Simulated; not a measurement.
# LuH, PBE: a self-consistent calculation at fixed positions

Program: an electronic-structure code (development build), plane waves with its own PAW datasets. The cell is a known structure type with other elements put in, at an estimated volume. It was generated, and needn't be a real material.

## Input

Lengths are in Å, energies in eV and positions fractional. Keys for the starting density, mixing and convergence are left out.

```yaml
crystal:
  lattice:
    - [0.0, 2.328584, 2.328584]
    - [2.328584, 0.0, 2.328584]
    - [2.328584, 2.328584, 0.0]
  atoms:
    - { symbol: Lu, position: [0.5, 0.5, 0.5] }
    - { symbol: H, position: [0.0, 0.0, 0.0] }
kpoints:
  mp_grid: { grid: [7, 7, 7], shift: [0.0, 0.0, 0.0] }
magnetization:
  spin_polarized: false
scf:
  occupations: { method: gaussian, width: 0.0336 }
  lower_state_search: "off"
hamiltonian:
  pseudopotentials: { kind: paw }
  xc: pbe
basis:
  ecutwfc: 420
```

## Result

- Free energy: -14748.7946 eV per cell, -7374.3973 eV per atom (its zero depends on the PAW datasets)
- Energy extrapolated to zero smearing: -14748.7944 eV per cell
- Valence electrons: 26
- k-points at the start of the run: 20
- Spin: not polarised

Electrons near each atom are the smooth valence density's integral over a sphere (radii in Å: Lu 1.40, H 0.66). The spheres may overlap, only waves up to 11 Å⁻¹ are summed, and the values aren't ionic charges.

| Atom | Electrons |
|---|---|
| Lu 1 | 23.09 |
| H 2 | 0.67 |

Long-wave Fourier components of the smooth valence density, as its integral over the cell times exp(-iG·r), in electrons:

| h k l | d, Å | Re | Im |
|---|---|---|---|
| 0 0 1 | 2.689 | -15.4 | 0.00 |
| 0 1 0 | 2.689 | -15.4 | 0.00 |
| 1 0 0 | 2.689 | -15.4 | 0.00 |
| 1 1 1 | 2.689 | -15.4 | 0.00 |
| 0 1 1 | 2.329 | 14.9 | 0.00 |
| 1 0 1 | 2.329 | 14.9 | 0.00 |
| 1 1 0 | 2.329 | 14.9 | 0.00 |
| 0 1 -1 | 1.647 | 10.2 | 0.00 |
| 1 0 -1 | 1.647 | 10.2 | 0.00 |
| 1 1 2 | 1.647 | 10.2 | 0.00 |
| 1 2 1 | 1.647 | 10.2 | 0.00 |
| 1 -1 0 | 1.647 | 10.2 | 0.00 |
| 2 1 1 | 1.647 | 10.2 | 0.00 |
| 0 1 2 | 1.404 | -7.35 | 0.00 |

This state isn't known to be the ground state.
